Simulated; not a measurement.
# Al2B2O6, PBE: a self-consistent calculation at fixed positions

Program: an electronic-structure code (development build), plane waves with its own PAW datasets. The cell is strained, with displaced atoms. It was generated, and needn't be a real material.

## Input

Lengths are in Å, energies in eV and positions fractional. Keys for the starting density, mixing and convergence are left out.

```yaml
crystal:
  lattice:
    - [4.482091, -0.000992, -0.002078]
    - [-2.241904, 3.889544, 0.000501]
    - [-2.243464, 1.296208, 4.612378]
  atoms:
    - { symbol: Al, position: [0.980449, 0.963725, 0.992587] }
    - { symbol: Al, position: [0.475932, 0.523946, 0.490569] }
    - { symbol: B, position: [0.211548, 0.712366, 0.754858] }
    - { symbol: B, position: [0.741207, 0.244048, 0.229233] }
    - { symbol: O, position: [0.949116, 0.791657, 0.737199] }
    - { symbol: O, position: [0.290524, 0.424894, 0.784214] }
    - { symbol: O, position: [0.535975, 0.063338, 0.771632] }
    - { symbol: O, position: [0.036611, 0.227393, 0.237965] }
    - { symbol: O, position: [0.746881, 0.536783, 0.253728] }
    - { symbol: O, position: [0.476493, 0.952651, 0.263226] }
kpoints:
  mp_grid: { grid: [5, 5, 4], shift: [0.5, 0.5, 0.0] }
magnetization:
  spin_polarized: false
scf:
  occupations: { method: fermi_dirac }
  lower_state_search: "off"
hamiltonian:
  pseudopotentials: { kind: paw }
  xc: pbe
basis:
  ecutwfc: 420
```

## Result

- Free energy: -4800.9624 eV per cell, -480.0962 eV per atom (its zero depends on the PAW datasets)
- Energy extrapolated to zero smearing: -4800.9624 eV per cell
- Valence electrons: 48
- k-points at the start of the run: 51
- Spin: not polarised

Electrons near each atom are the smooth valence density's integral over a sphere (radii in Å: Al 1.40, B 1.15, O 0.95). The spheres may overlap, only waves up to 11 Å⁻¹ are summed, and the values aren't ionic charges.

| Atom | Electrons |
|---|---|
| Al 1 | 3.55 |
| Al 2 | 3.40 |
| B 3 | 4.72 |
| B 4 | 6.16 |
| O 5 | 6.04 |
| O 6 | 5.94 |
| O 7 | 5.84 |
| O 8 | 5.99 |
| O 9 | 5.98 |
| O 10 | 6.12 |

Long-wave Fourier components of the smooth valence density, as its integral over the cell times exp(-iG·r), in electrons:

| h k l | d, Å | Re | Im |
|---|---|---|---|
| 0 0 1 | 4.612 | 1.59 | -0.20 |
| 0 1 0 | 3.744 | 1.86 | -1.50 |
| 1 -1 -1 | 3.740 | -1.79 | -1.90 |
| 1 0 0 | 3.737 | -1.33 | 1.08 |
| 0 1 1 | 3.390 | -4.97 | -1.07 |
| 1 0 -1 | 3.387 | -6.88 | -0.11 |
| 1 -1 0 | 3.386 | -2.23 | -0.57 |
| 0 1 -1 | 2.585 | 3.98 | -1.88 |
| 1 -1 -2 | 2.584 | 3.75 | 1.88 |
| 1 0 1 | 2.581 | 5.92 | -1.39 |
| 0 0 2 | 2.306 | -22.8 | 2.03 |
| 1 0 -2 | 2.254 | -0.58 | 1.91 |
| 0 1 2 | 2.254 | -0.87 | 0.83 |
| 1 -1 1 | 2.253 | 1.56 | 3.23 |

This state isn't known to be the ground state.
